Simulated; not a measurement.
# Ba2O4H4, PBE: a self-consistent calculation at fixed positions

Program: an electronic-structure code (development build), plane waves with its own PAW datasets. The cell is a known structure type with other elements put in, at an estimated volume. It was generated, and needn't be a real material.

## Input

Lengths are in Å, energies in eV and positions fractional. Keys for the starting density, mixing and convergence are left out.

```yaml
crystal:
  lattice:
    - [3.512873, 0.0, 0.0]
    - [1.756436, -6.313302, 0.0]
    - [0.0, 0.0, -6.265503]
  atoms:
    - { symbol: Ba, position: [0.182, 0.636, 0.75] }
    - { symbol: Ba, position: [0.818, 0.364, 0.25] }
    - { symbol: O, position: [0.5583, 0.8834, 0.7466] }
    - { symbol: O, position: [0.4417, 0.1166, 0.2466] }
    - { symbol: O, position: [0.7994, 0.4012, 0.8033] }
    - { symbol: O, position: [0.2006, 0.5988, 0.3033] }
    - { symbol: H, position: [0.5058, 0.9884, 0.5882] }
    - { symbol: H, position: [0.4942, 0.0116, 0.0882] }
    - { symbol: H, position: [0.9001, 0.1998, 0.8086] }
    - { symbol: H, position: [0.0999, 0.8002, 0.3086] }
kpoints:
  mp_grid: { grid: [5, 3, 3], shift: [0.5, 0.0, 0.5] }
magnetization:
  spin_polarized: false
scf:
  occupations: { method: fermi_dirac }
  lower_state_search: "off"
hamiltonian:
  pseudopotentials: { kind: paw }
  xc: pbe
basis:
  ecutwfc: 420
```

## Result

- Free energy: -14233.1624 eV per cell, -1423.3162 eV per atom (its zero depends on the PAW datasets)
- Energy extrapolated to zero smearing: -14233.1624 eV per cell
- Valence electrons: 48
- k-points at the start of the run: 16
- Spin: not polarised

Electrons near each atom are the smooth valence density's integral over a sphere (radii in Å: Ba 1.40, O 0.95, H 0.66). The spheres may overlap, only waves up to 11 Å⁻¹ are summed, and the values aren't ionic charges.

| Atom | Electrons |
|---|---|
| Ba 1 | 7.67 |
| Ba 2 | 7.67 |
| O 3 | 5.69 |
| O 4 | 5.69 |
| O 5 | 5.68 |
| O 6 | 5.68 |
| H 7 | 0.64 |
| H 8 | 0.64 |
| H 9 | 0.56 |
| H 10 | 0.56 |

Long-wave Fourier components of the smooth valence density, as its integral over the cell times exp(-iG·r), in electrons:

| h k l | d, Å | Re | Im |
|---|---|---|---|
| 0 1 0 | 6.313 | -8.57 | 0.00 |
| 0 1 1 | 4.447 | -9.06 | -2.90 |
| 0 1 -1 | 4.447 | 9.06 | -2.90 |
| 1 0 0 | 3.384 | -2.80 | 0.00 |
| 1 1 0 | 3.384 | -2.80 | 0.00 |
| 0 2 0 | 3.157 | 3.22 | 0.00 |
| 0 0 2 | 3.133 | -24.8 | 5.16 |
| 1 0 1 | 2.978 | -5.56 | 2.88 |
| 1 0 -1 | 2.978 | 5.56 | 2.88 |
| 1 1 1 | 2.978 | 5.56 | -2.88 |
| 1 1 -1 | 2.978 | -5.56 | -2.88 |
| 0 2 1 | 2.819 | -9.95 | 2.23 |
| 0 2 -1 | 2.819 | 9.95 | 2.23 |
| 0 1 2 | 2.806 | 3.28 | -5.27 |

This state isn't known to be the ground state.
